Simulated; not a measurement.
# Rb2CaTeO6, RPBE: a self-consistent calculation at fixed positions

Program: an electronic-structure code (development build), plane waves with its own PAW datasets. The cell is a known structure type with other elements put in, at an estimated volume. It was generated, and needn't be a real material.

## Input

Lengths are in Å, energies in eV and positions fractional. Keys for the starting density, mixing and convergence are left out.

```yaml
crystal:
  lattice:
    - [0.0, 4.320806, 4.320806]
    - [4.320806, 0.0, 4.320806]
    - [4.320806, 4.320806, 0.0]
  atoms:
    - { symbol: Rb, position: [0.25, 0.25, 0.25] }
    - { symbol: Rb, position: [0.75, 0.75, 0.75] }
    - { symbol: Ca, position: [0.0, 0.0, 0.0] }
    - { symbol: Te, position: [0.5, 0.5, 0.5] }
    - { symbol: O, position: [0.731, 0.269, 0.269] }
    - { symbol: O, position: [0.269, 0.731, 0.269] }
    - { symbol: O, position: [0.269, 0.731, 0.731] }
    - { symbol: O, position: [0.731, 0.269, 0.731] }
    - { symbol: O, position: [0.269, 0.269, 0.731] }
    - { symbol: O, position: [0.731, 0.731, 0.269] }
kpoints:
  mp_grid: { grid: [4, 4, 4], shift: [0.0, 0.0, 0.0] }
magnetization:
  spin_polarized: false
scf:
  occupations: { method: fermi_dirac, width: 0.1068 }
  lower_state_search: "off"
hamiltonian:
  pseudopotentials: { kind: paw }
  xc: rpbe
basis:
  ecutwfc: 420
```

## Result

- Free energy: -18772.8889 eV per cell, -1877.2889 eV per atom (its zero depends on the PAW datasets)
- Energy extrapolated to zero smearing: -18772.7279 eV per cell
- Valence electrons: 80
- k-points at the start of the run: 8
- Spin: not polarised

Electrons near each atom are the smooth valence density's integral over a sphere (radii in Å: Rb 1.40, Ca 1.40, Te 1.40, O 0.95). The spheres may overlap, only waves up to 11 Å⁻¹ are summed, and the values aren't ionic charges.

| Atom | Electrons |
|---|---|
| Rb 1 | 7.51 |
| Rb 2 | 7.51 |
| Ca 3 | 8.58 |
| Te 4 | 14.77 |
| O 5 | 5.60 |
| O 6 | 5.60 |
| O 7 | 5.60 |
| O 8 | 5.60 |
| O 9 | 5.60 |
| O 10 | 5.60 |

Long-wave Fourier components of the smooth valence density, as its integral over the cell times exp(-iG·r), in electrons:

| h k l | d, Å | Re | Im |
|---|---|---|---|
| 0 0 1 | 4.989 | -8.70 | 0.00 |
| 0 1 0 | 4.989 | -8.70 | 0.00 |
| 1 0 0 | 4.989 | -8.70 | 0.00 |
| 1 1 1 | 4.989 | -8.70 | 0.00 |
| 0 1 1 | 4.321 | 17.7 | 0.00 |
| 1 0 1 | 4.321 | 17.7 | 0.00 |
| 1 1 0 | 4.321 | 17.7 | 0.00 |
| 1 2 1 | 3.055 | 14.9 | 0.00 |
| 2 1 1 | 3.055 | 14.9 | 0.00 |
| 0 1 -1 | 3.055 | 14.9 | 0.00 |
| 1 0 -1 | 3.055 | 14.9 | 0.00 |
| 1 1 2 | 3.055 | 14.9 | 0.00 |
| 1 -1 0 | 3.055 | 14.9 | 0.00 |
| 0 1 2 | 2.606 | -2.17 | 0.00 |

This state isn't known to be the ground state.
